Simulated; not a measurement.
# S6O2N4, r2SCAN: a self-consistent calculation at fixed positions

Program: an electronic-structure code (development build), plane waves with its own PAW datasets. The cell is strained, with displaced atoms. It was generated, and needn't be a real material.

## Input

Lengths are in Å, energies in eV and positions fractional. Keys for the starting density, mixing and convergence are left out.

```yaml
crystal:
  lattice:
    - [3.680898, 4.519019, 0.004686]
    - [3.700101, -4.534867, 0.16757]
    - [2.842794, 0.105486, -6.436848]
  atoms:
    - { symbol: S, position: [0.442632, 0.267071, 0.796328] }
    - { symbol: S, position: [0.277507, 0.434057, 0.279901] }
    - { symbol: O, position: [0.212023, 0.171215, 0.986973] }
    - { symbol: O, position: [0.18649, 0.228689, 0.489405] }
    - { symbol: S, position: [0.448369, 0.970472, 0.667032] }
    - { symbol: S, position: [0.967442, 0.439173, 0.176276] }
    - { symbol: "N", position: [0.600078, 0.840658, 0.812279] }
    - { symbol: "N", position: [0.857503, 0.626499, 0.293665] }
    - { symbol: S, position: [0.746887, 0.978513, 0.910144] }
    - { symbol: S, position: [0.984996, 0.745574, 0.401369] }
    - { symbol: "N", position: [0.683176, 0.24565, 0.875824] }
    - { symbol: "N", position: [0.248507, 0.669534, 0.360934] }
kpoints:
  mp_grid: { grid: [4, 4, 3], shift: [0.0, 0.0, 0.5] }
magnetization:
  spin_polarized: false
scf:
  occupations: { method: fermi_dirac }
  lower_state_search: "off"
hamiltonian:
  pseudopotentials: { kind: paw }
  xc: r2scan
basis:
  ecutwfc: 500
```

## Result

- Free energy: -8102.7342 eV per cell, -675.2278 eV per atom (its zero depends on the PAW datasets)
- Energy extrapolated to zero smearing: -8102.7342 eV per cell
- Valence electrons: 68
- k-points at the start of the run: 26
- Spin: not polarised

Electrons near each atom are the smooth valence density's integral over a sphere (radii in Å: S 1.32, O 0.95, N 1.02). The spheres may overlap, only waves up to 11 Å⁻¹ are summed, and the values aren't ionic charges.

| Atom | Electrons |
|---|---|
| S 1 | 6.79 |
| S 2 | 6.70 |
| O 3 | 5.83 |
| O 4 | 5.77 |
| S 5 | 5.68 |
| S 6 | 5.80 |
| N 7 | 5.38 |
| N 8 | 5.57 |
| S 9 | 6.62 |
| S 10 | 6.93 |
| N 11 | 5.15 |
| N 12 | 5.22 |

Long-wave Fourier components of the smooth valence density, as its integral over the cell times exp(-iG·r), in electrons:

| h k l | d, Å | Re | Im |
|---|---|---|---|
| 0 0 1 | 6.498 | 1.18 | -0.84 |
| 0 1 0 | 5.494 | 0.54 | -6.05 |
| 1 0 0 | 5.401 | 0.40 | -6.41 |
| 1 0 1 | 5.032 | -12.5 | -9.83 |
| 0 1 1 | 4.955 | 13.2 | 10.3 |
| 1 -1 0 | 4.525 | 0.07 | 0.38 |
| 1 -1 1 | 3.776 | -1.81 | 1.96 |
| 0 1 -1 | 3.704 | -2.23 | -23.6 |
| 1 -1 -1 | 3.654 | 1.80 | 2.30 |
| 1 1 1 | 3.649 | 1.87 | -0.74 |
| 1 0 -1 | 3.617 | 2.51 | 24.0 |
| 1 1 0 | 3.410 | -15.3 | 4.28 |
| 1 0 2 | 3.296 | 3.24 | -8.02 |
| 0 0 2 | 3.249 | -2.75 | 15.6 |

This state isn't known to be the ground state.
